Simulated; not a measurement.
# CrS2Li, PBE: a self-consistent calculation at fixed positions

Program: an electronic-structure code (development build), plane waves with its own PAW datasets. The cell is strained, with displaced atoms. It was generated, and needn't be a real material.

## Input

Lengths are in Å, energies in eV and positions fractional. Keys for the starting density, mixing and convergence are left out.

```yaml
crystal:
  lattice:
    - [1.671389, 2.908883, 0.006458]
    - [-1.691017, 2.920215, 0.02428]
    - [-0.031044, 0.030912, 5.926345]
  atoms:
    - { symbol: Cr, position: [0.995434, 0.988097, 0.005438] }
    - { symbol: S, position: [0.318859, 0.304654, 0.207741] }
    - { symbol: S, position: [0.657917, 0.615088, 0.764761] }
    - { symbol: Li, position: [0.135851, 0.955569, 0.481981] }
kpoints:
  mp_grid: { grid: [6, 6, 3], shift: [0.5, 0.0, 0.5] }
magnetization:
  spin_polarized: false
scf:
  occupations: { method: fermi_dirac }
hamiltonian:
  pseudopotentials: { kind: paw }
  xc: pbe
basis:
  ecutwfc: 420
```

## Result

- Free energy: -5389.3800 eV per cell, -1347.3450 eV per atom (its zero depends on the PAW datasets)
- Energy extrapolated to zero smearing: -5389.2901 eV per cell
- Valence electrons: 29
- k-points at the start of the run: 54
- Spin: not polarised

Electrons near each atom are the smooth valence density's integral over a sphere (radii in Å: Cr 1.40, S 1.32, Li 1.40). The spheres may overlap, only waves up to 11 Å⁻¹ are summed, and the values aren't ionic charges.

| Atom | Electrons |
|---|---|
| Cr 1 | 13.79 |
| S 2 | 5.61 |
| S 3 | 5.45 |
| Li 4 | 3.06 |

Long-wave Fourier components of the smooth valence density, as the integral over the cell of the density times exp(-iG·r), in electrons:

| h k l | d, Å | Re | Im |
|---|---|---|---|
| 0 0 1 | 5.926 | 11.6 | -0.54 |
| 0 0 2 | 2.963 | 6.23 | -1.07 |
| 0 1 0 | 2.921 | 8.23 | 0.46 |
| 1 1 0 | 2.914 | 8.53 | -0.81 |
| 1 0 0 | 2.904 | 7.96 | -1.34 |
| 0 1 1 | 2.635 | 3.40 | -1.61 |
| 1 1 1 | 2.626 | 9.91 | 2.66 |
| 1 0 -1 | 2.612 | 10.6 | 1.96 |
| 0 1 -1 | 2.605 | 9.53 | 1.10 |
| 1 1 -1 | 2.604 | 3.36 | 1.34 |
| 1 0 1 | 2.604 | 3.48 | 0.50 |
| 0 1 2 | 2.095 | 8.66 | 0.96 |
| 1 1 2 | 2.089 | 9.54 | 0.36 |
| 1 0 -2 | 2.078 | 8.92 | -0.82 |

This state isn't known to be the ground state. Spin polarisation was switched off, and a magnetic state may lie much lower.
